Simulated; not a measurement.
# B6Er2, PBE: a self-consistent calculation at fixed positions

Program: an electronic-structure code (development build), plane waves with its own PAW datasets. The cell is a known structure type with other elements put in, at an estimated volume. It was generated, and needn't be a real material.

## Input

Lengths are in Å, energies in eV and positions fractional. Keys for the starting density, mixing and convergence are left out.

```yaml
crystal:
  lattice:
    - [3.699628, 2.931067, 0.0]
    - [3.699628, -2.931067, 0.0]
    - [1.821324, 0.0, -4.19877]
  atoms:
    - { symbol: B, position: [0.0105, 0.0105, 0.6906] }
    - { symbol: B, position: [0.9895, 0.9895, 0.3094] }
    - { symbol: Er, position: [0.3382, 0.3382, 0.8523] }
    - { symbol: Er, position: [0.6618, 0.6618, 0.1477] }
    - { symbol: B, position: [0.3964, 0.8844, 0.6795] }
    - { symbol: B, position: [0.1156, 0.6036, 0.3205] }
    - { symbol: B, position: [0.6036, 0.1156, 0.3205] }
    - { symbol: B, position: [0.8844, 0.3964, 0.6795] }
kpoints:
  mp_grid: { grid: [4, 4, 4], shift: [0.5, 0.5, 0.5] }
magnetization:
  spin_polarized: false
scf:
  occupations: { method: fermi_dirac }
  lower_state_search: "off"
hamiltonian:
  pseudopotentials: { kind: paw }
  xc: pbe
basis:
  ecutwfc: 420
```

## Result

- Free energy: -25101.8358 eV per cell, -3137.7295 eV per atom (its zero depends on the PAW datasets)
- Energy extrapolated to zero smearing: -25101.4013 eV per cell
- Valence electrons: 62
- k-points at the start of the run: 20
- Spin: not polarised

Electrons near each atom are the smooth valence density's integral over a sphere (radii in Å: B 1.15, Er 1.40). The spheres may overlap, only waves up to 11 Å⁻¹ are summed, and the values aren't ionic charges.

| Atom | Electrons |
|---|---|
| B 1 | 2.92 |
| B 2 | 2.92 |
| Er 3 | 20.34 |
| Er 4 | 20.34 |
| B 5 | 2.89 |
| B 6 | 2.89 |
| B 7 | 2.89 |
| B 8 | 2.89 |

Long-wave Fourier components of the smooth valence density, as its integral over the cell times exp(-iG·r), in electrons:

| h k l | d, Å | Re | Im |
|---|---|---|---|
| 0 1 0 | 4.437 | -14.7 | 0.00 |
| 1 0 0 | 4.437 | -14.7 | 0.00 |
| 0 0 1 | 4.199 | 15.8 | 0.00 |
| 0 1 1 | 3.544 | 10.6 | 0.00 |
| 1 0 1 | 3.544 | 10.6 | 0.00 |
| 1 1 0 | 3.394 | -12.0 | 0.00 |
| 1 1 1 | 3.377 | -25.0 | 0.00 |
| 1 -1 0 | 2.931 | 26.0 | 0.00 |
| 0 1 -1 | 2.717 | -28.0 | 0.00 |
| 1 0 -1 | 2.717 | -28.0 | 0.00 |
| 1 -1 1 | 2.403 | 15.5 | 0.00 |
| 1 -1 -1 | 2.403 | 15.5 | 0.00 |
| 1 2 1 | 2.251 | 15.2 | 0.00 |
| 2 1 1 | 2.251 | 15.2 | 0.00 |

This state isn't known to be the ground state.
